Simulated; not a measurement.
# Au2I6Cs2, r2SCAN0: a self-consistent calculation at fixed positions

Program: an electronic-structure code (development build), plane waves with its own PAW datasets. The cell is strained, with displaced atoms. It was generated, and needn't be a real material.

## Input

Lengths are in Å, energies in eV and positions fractional. Keys for the starting density, mixing and convergence are left out.

```yaml
crystal:
  lattice:
    - [-0.012296, 8.17553, -9.1e-05]
    - [7.981052, -0.012296, -0.028852]
    - [4.005436, 4.081683, -6.0963]
  atoms:
    - { symbol: Au, position: [0.025536, 0.015924, 0.998112] }
    - { symbol: Au, position: [0.500653, 0.509535, 0.991766] }
    - { symbol: I, position: [0.2219, 0.255864, 0.981725] }
    - { symbol: I, position: [0.243329, 0.771781, 0.993739] }
    - { symbol: I, position: [0.751841, 0.760956, 0.001865] }
    - { symbol: I, position: [0.770202, 0.263982, 0.987116] }
    - { symbol: I, position: [0.693557, 0.702091, 0.578127] }
    - { symbol: I, position: [0.25436, 0.271526, 0.437446] }
    - { symbol: Cs, position: [0.738826, 0.255921, 0.526965] }
    - { symbol: Cs, position: [0.236624, 0.728488, 0.51904] }
kpoints:
  mp_grid: { grid: [2, 2, 2], shift: [0, 0, 0] }
magnetization:
  spin_polarized: false
scf:
  occupations: { method: fermi_dirac }
hamiltonian:
  pseudopotentials: { kind: paw }
  xc: r2scan0
basis:
  ecutwfc: 500
```

## Result

The hybrid ran on the mesh above. Its free energy and density were then corrected to a 3×3×3 mesh, by adding the change that an r2SCAN run showed between the two meshes.

- Free energy: -82869.6438 eV per cell, -8286.9644 eV per atom (its zero depends on the PAW datasets)
- Valence electrons: 158
- k-points at the start of the run: 8
- Spin: not polarised

Electrons near each atom are the smooth valence density's integral over a sphere (radii in Å: Au 1.40, I 1.40, Cs 1.40). The spheres may overlap, only waves up to 11 Å⁻¹ are summed, and the values aren't ionic charges.

| Atom | Electrons |
|---|---|
| Au 1 | 17.90 |
| Au 2 | 17.92 |
| I 3 | 15.22 |
| I 4 | 15.11 |
| I 5 | 15.08 |
| I 6 | 15.06 |
| I 7 | 15.18 |
| I 8 | 15.12 |
| Cs 9 | 6.67 |
| Cs 10 | 6.67 |

Long-wave Fourier components of the smooth valence density, as the integral over the cell of the density times exp(-iG·r), in electrons:

| h k l | d, Å | Re | Im |
|---|---|---|---|
| 1 0 1 | 6.785 | -1.51 | -3.40 |
| 1 0 0 | 6.785 | -0.45 | -3.42 |
| 0 1 1 | 6.694 | -1.52 | -1.75 |
| 0 1 0 | 6.651 | -6.56 | -1.38 |
| 0 0 1 | 6.082 | 52.4 | 7.54 |
| 1 -1 0 | 5.720 | 48.9 | 3.79 |
| 1 1 1 | 5.702 | 48.4 | -3.34 |
| 1 -1 -1 | 4.177 | 15.5 | -0.48 |
| 1 1 2 | 4.170 | 16.5 | -11.9 |
| 1 -1 1 | 4.156 | 15.4 | 0.35 |
| 1 1 0 | 4.149 | 15.1 | -13.8 |
| 2 0 1 | 4.088 | 13.0 | -1.38 |
| 0 2 1 | 3.990 | 12.7 | 4.22 |
| 1 0 2 | 3.632 | 21.3 | -1.25 |

This state isn't known to be the ground state.
